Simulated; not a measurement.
# RbNbF3, LDA: a self-consistent calculation at fixed positions

Program: an electronic-structure code (development build), plane waves with its own PAW datasets. The cell is a known structure type with other elements put in, then strained and with its atoms displaced. It was generated, and needn't be a real material.

## Input

Lengths are in Å, energies in eV and positions fractional. Keys for the starting density, mixing and convergence are left out.

```yaml
crystal:
  lattice:
    - [-4.034947, 0.068798, 0.104154]
    - [-0.02633, -2.987998, 2.978192]
    - [-0.126618, 2.899654, 2.890496]
  atoms:
    - { symbol: Rb, position: [0.986141, 0.006608, 0.013291] }
    - { symbol: Nb, position: [0.50318, 0.52444, 0.50145] }
    - { symbol: F, position: [0.011228, 0.522971, 0.537219] }
    - { symbol: F, position: [0.516484, 0.041437, 0.528343] }
    - { symbol: F, position: [0.494394, 0.534102, 0.0676] }
kpoints:
  mp_grid: { grid: [5, 4, 5], shift: [0.0, 0.5, 0.0] }
magnetization:
  spin_polarized: false
scf:
  occupations: { method: methfessel_paxton, width: 0.0867 }
  lower_state_search: "off"
hamiltonian:
  pseudopotentials: { kind: paw }
  xc: lda
basis:
  ecutwfc: 420
```

## Result

- Free energy: -9995.7404 eV per cell, -1999.1481 eV per atom (its zero depends on the PAW datasets)
- Energy extrapolated to zero smearing: -9995.7394 eV per cell
- Valence electrons: 43
- k-points at the start of the run: 50
- Spin: not polarised

Electrons near each atom are the smooth valence density's integral over a sphere (radii in Å: Rb 1.40, Nb 1.40, F 0.96). The spheres may overlap, only waves up to 11 Å⁻¹ are summed, and the values aren't ionic charges.

| Atom | Electrons |
|---|---|
| Rb 1 | 7.52 |
| Nb 2 | 12.34 |
| F 3 | 6.78 |
| F 4 | 6.75 |
| F 5 | 6.84 |

Long-wave Fourier components of the smooth valence density, as its integral over the cell times exp(-iG·r), in electrons:

| h k l | d, Å | Re | Im |
|---|---|---|---|
| 0 1 0 | 4.218 | -9.34 | 1.78 |
| 0 0 1 | 4.088 | -9.75 | -0.37 |
| 1 0 0 | 4.029 | -9.33 | 0.67 |
| 1 0 1 | 2.962 | 6.03 | 1.96 |
| 0 1 -1 | 2.942 | 5.49 | -1.01 |
| 1 1 0 | 2.932 | 5.66 | 1.13 |
| 0 1 1 | 2.930 | 6.44 | 1.92 |
| 1 -1 0 | 2.896 | 5.05 | 1.48 |
| 1 0 -1 | 2.786 | 5.37 | -2.22 |
| 1 1 1 | 2.432 | 9.98 | -6.39 |
| 1 -1 1 | 2.417 | 11.7 | -2.22 |
| 1 1 -1 | 2.337 | 11.4 | 1.55 |
| 1 -1 -1 | 2.313 | 9.99 | 5.63 |
| 0 2 0 | 2.109 | 17.5 | -6.46 |

This state isn't known to be the ground state.
